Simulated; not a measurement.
# Ga3Y, PBE: a self-consistent calculation at fixed positions

Program: an electronic-structure code (development build), plane waves with its own PAW datasets. The cell is a known structure type with other elements put in, at an estimated volume. It was generated, and needn't be a real material.

## Input

Lengths are in Å, energies in eV and positions fractional. Keys for the starting density, mixing and convergence are left out.

```yaml
crystal:
  lattice:
    - [4.265247, 0.0, 0.0]
    - [0.0, 4.265247, 0.0]
    - [0.0, 0.0, 4.265247]
  atoms:
    - { symbol: Ga, position: [0.0, 0.5, 0.5] }
    - { symbol: Ga, position: [0.5, 0.0, 0.5] }
    - { symbol: Ga, position: [0.5, 0.5, 0.0] }
    - { symbol: "Y", position: [0.0, 0.0, 0.0] }
kpoints:
  mp_grid: { grid: [4, 4, 4], shift: [0.0, 0.0, 0.0] }
magnetization:
  spin_polarized: false
scf:
  occupations: { method: fermi_dirac }
  lower_state_search: "off"
hamiltonian:
  pseudopotentials: { kind: paw }
  xc: pbe
basis:
  ecutwfc: 420
```

## Result

- Free energy: -15199.9347 eV per cell, -3799.9837 eV per atom (its zero depends on the PAW datasets)
- Energy extrapolated to zero smearing: -15199.9061 eV per cell
- Valence electrons: 50
- k-points at the start of the run: 10
- Spin: not polarised

Electrons near each atom are the smooth valence density's integral over a sphere (radii in Å: Ga 1.40, Y 1.40). The spheres may overlap, only waves up to 11 Å⁻¹ are summed, and the values aren't ionic charges.

| Atom | Electrons |
|---|---|
| Ga 1 | 11.90 |
| Ga 2 | 11.90 |
| Ga 3 | 11.90 |
| Y 4 | 8.91 |

Long-wave Fourier components of the smooth valence density, as its integral over the cell times exp(-iG·r), in electrons:

| h k l | d, Å | Re | Im |
|---|---|---|---|
| 0 0 1 | 4.265 | -3.30 | 0.00 |
| 0 1 0 | 4.265 | -3.30 | 0.00 |
| 1 0 0 | 4.265 | -3.30 | 0.00 |
| 0 1 1 | 3.016 | -3.88 | 0.00 |
| 0 1 -1 | 3.016 | -3.88 | 0.00 |
| 1 0 1 | 3.016 | -3.88 | 0.00 |
| 1 0 -1 | 3.016 | -3.88 | 0.00 |
| 1 1 0 | 3.016 | -3.88 | 0.00 |
| 1 -1 0 | 3.016 | -3.88 | 0.00 |
| 1 1 1 | 2.462 | 28.1 | 0.00 |
| 1 1 -1 | 2.462 | 28.1 | 0.00 |
| 1 -1 1 | 2.462 | 28.1 | 0.00 |
| 1 -1 -1 | 2.462 | 28.1 | 0.00 |
| 0 0 2 | 2.133 | 25.0 | 0.00 |

This state isn't known to be the ground state.
